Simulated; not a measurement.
# HSnGaEu, PBE: a self-consistent calculation at fixed positions

Program: an electronic-structure code (development build), plane waves with its own PAW datasets. The cell is a known structure type with other elements put in, then strained and with its atoms displaced. It was generated, and needn't be a real material.

## Input

Lengths are in Å, energies in eV and positions fractional. Keys for the starting density, mixing and convergence are left out.

```yaml
crystal:
  lattice:
    - [2.230573, 3.819274, -0.00337]
    - [-2.29696, 3.857602, 0.063799]
    - [-0.076095, 0.039525, 5.101703]
  atoms:
    - { symbol: H, position: [0.657227, 0.668886, 0.96246] }
    - { symbol: Sn, position: [0.327332, 0.325358, 0.447713] }
    - { symbol: Ga, position: [0.670552, 0.659467, 0.614109] }
    - { symbol: Eu, position: [0.007399, 0.00496, 0.001315] }
kpoints:
  mp_grid: { grid: [5, 5, 4], shift: [0.5, 0.0, 0.5] }
magnetization:
  spin_polarized: false
scf:
  occupations: { method: fermi_dirac }
  lower_state_search: "off"
hamiltonian:
  pseudopotentials: { kind: paw }
  xc: pbe
basis:
  ecutwfc: 420
```

## Result

- Free energy: -18584.5063 eV per cell, -4646.1266 eV per atom (its zero depends on the PAW datasets)
- Energy extrapolated to zero smearing: -18584.0783 eV per cell
- Valence electrons: 45
- k-points at the start of the run: 50
- Spin: not polarised

Electrons near each atom are the smooth valence density's integral over a sphere (radii in Å: H 0.66, Sn 1.40, Ga 1.40, Eu 1.40). The spheres may overlap, only waves up to 11 Å⁻¹ are summed, and the values aren't ionic charges.

| Atom | Electrons |
|---|---|
| H 1 | 0.64 |
| Sn 2 | 12.31 |
| Ga 3 | 12.09 |
| Eu 4 | 14.70 |

Long-wave Fourier components of the smooth valence density, as its integral over the cell times exp(-iG·r), in electrons:

| h k l | d, Å | Re | Im |
|---|---|---|---|
| 0 0 1 | 5.100 | -4.89 | 3.81 |
| 0 1 0 | 3.927 | 1.21 | 0.14 |
| 1 0 0 | 3.870 | 1.63 | 0.38 |
| 1 1 0 | 3.838 | 0.59 | -2.52 |
| 0 1 1 | 3.163 | 9.43 | -0.64 |
| 1 0 -1 | 3.109 | 24.5 | 2.80 |
| 1 1 1 | 3.089 | 25.1 | -3.26 |
| 0 1 -1 | 3.062 | 24.4 | 3.60 |
| 1 0 1 | 3.057 | 8.55 | -0.81 |
| 1 1 -1 | 3.044 | 9.62 | -0.23 |
| 0 0 2 | 2.550 | 15.4 | -3.82 |
| 1 -1 0 | 2.263 | 21.3 | -0.67 |
| 1 2 0 | 2.243 | 21.0 | 0.57 |
| 2 1 0 | 2.211 | 20.7 | -0.09 |

This state isn't known to be the ground state.
